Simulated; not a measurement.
# NaBa2ReO6, PBE: a self-consistent calculation at fixed positions

Program: an electronic-structure code (development build), plane waves with its own PAW datasets. The cell matches entry 1530581 of the Crystallography Open Database, at 0.973 times its volume per atom.

## Input

Lengths are in Å, energies in eV and positions fractional. Keys for the starting density, mixing and convergence are left out.

```yaml
crystal:
  lattice:
    - [0.0, 4.101679, 4.101679]
    - [4.101679, 0.0, 4.101679]
    - [4.101679, 4.101679, 0.0]
  atoms:
    - { symbol: Na, position: [0.5, 0.5, 0.5] }
    - { symbol: Ba, position: [0.25, 0.25, 0.25] }
    - { symbol: Ba, position: [0.75, 0.75, 0.75] }
    - { symbol: Re, position: [0.0, 0.0, 0.0] }
    - { symbol: O, position: [0.776, 0.224, 0.224] }
    - { symbol: O, position: [0.224, 0.776, 0.224] }
    - { symbol: O, position: [0.224, 0.776, 0.776] }
    - { symbol: O, position: [0.776, 0.224, 0.776] }
    - { symbol: O, position: [0.224, 0.224, 0.776] }
    - { symbol: O, position: [0.776, 0.776, 0.224] }
kpoints:
  mp_grid: { grid: [4, 4, 4], shift: [0.0, 0.0, 0.0] }
magnetization:
  spin_polarized: false
scf:
  occupations: { method: fermi_dirac }
  lower_state_search: "off"
hamiltonian:
  pseudopotentials: { kind: paw }
  xc: pbe
basis:
  ecutwfc: 420
```

## Result

- Free energy: -27666.1852 eV per cell, -2766.6185 eV per atom (its zero depends on the PAW datasets)
- Energy extrapolated to zero smearing: -27666.1852 eV per cell
- Valence electrons: 80
- k-points at the start of the run: 8
- Spin: not polarised

Electrons near each atom are the smooth valence density's integral over a sphere (radii in Å: Na 1.40, Ba 1.40, Re 1.40, O 0.95). The spheres may overlap, only waves up to 11 Å⁻¹ are summed, and the values aren't ionic charges.

| Atom | Electrons |
|---|---|
| Na 1 | 8.68 |
| Ba 2 | 7.37 |
| Ba 3 | 7.37 |
| Re 4 | 15.62 |
| O 5 | 5.78 |
| O 6 | 5.78 |
| O 7 | 5.78 |
| O 8 | 5.78 |
| O 9 | 5.78 |
| O 10 | 5.78 |

Long-wave Fourier components of the smooth valence density, as its integral over the cell times exp(-iG·r), in electrons:

| h k l | d, Å | Re | Im |
|---|---|---|---|
| 0 0 1 | 4.736 | 8.69 | 0.00 |
| 0 1 0 | 4.736 | 8.69 | 0.00 |
| 1 0 0 | 4.736 | 8.69 | 0.00 |
| 1 1 1 | 4.736 | 8.69 | 0.00 |
| 0 1 1 | 4.102 | 18.0 | 0.00 |
| 1 0 1 | 4.102 | 18.0 | 0.00 |
| 1 1 0 | 4.102 | 18.0 | 0.00 |
| 1 2 1 | 2.900 | 12.8 | 0.00 |
| 2 1 1 | 2.900 | 12.8 | 0.00 |
| 0 1 -1 | 2.900 | 12.8 | 0.00 |
| 1 0 -1 | 2.900 | 12.8 | 0.00 |
| 1 1 2 | 2.900 | 12.8 | 0.00 |
| 1 -1 0 | 2.900 | 12.8 | 0.00 |
| 0 1 2 | 2.473 | -0.93 | 0.00 |

This state isn't known to be the ground state.
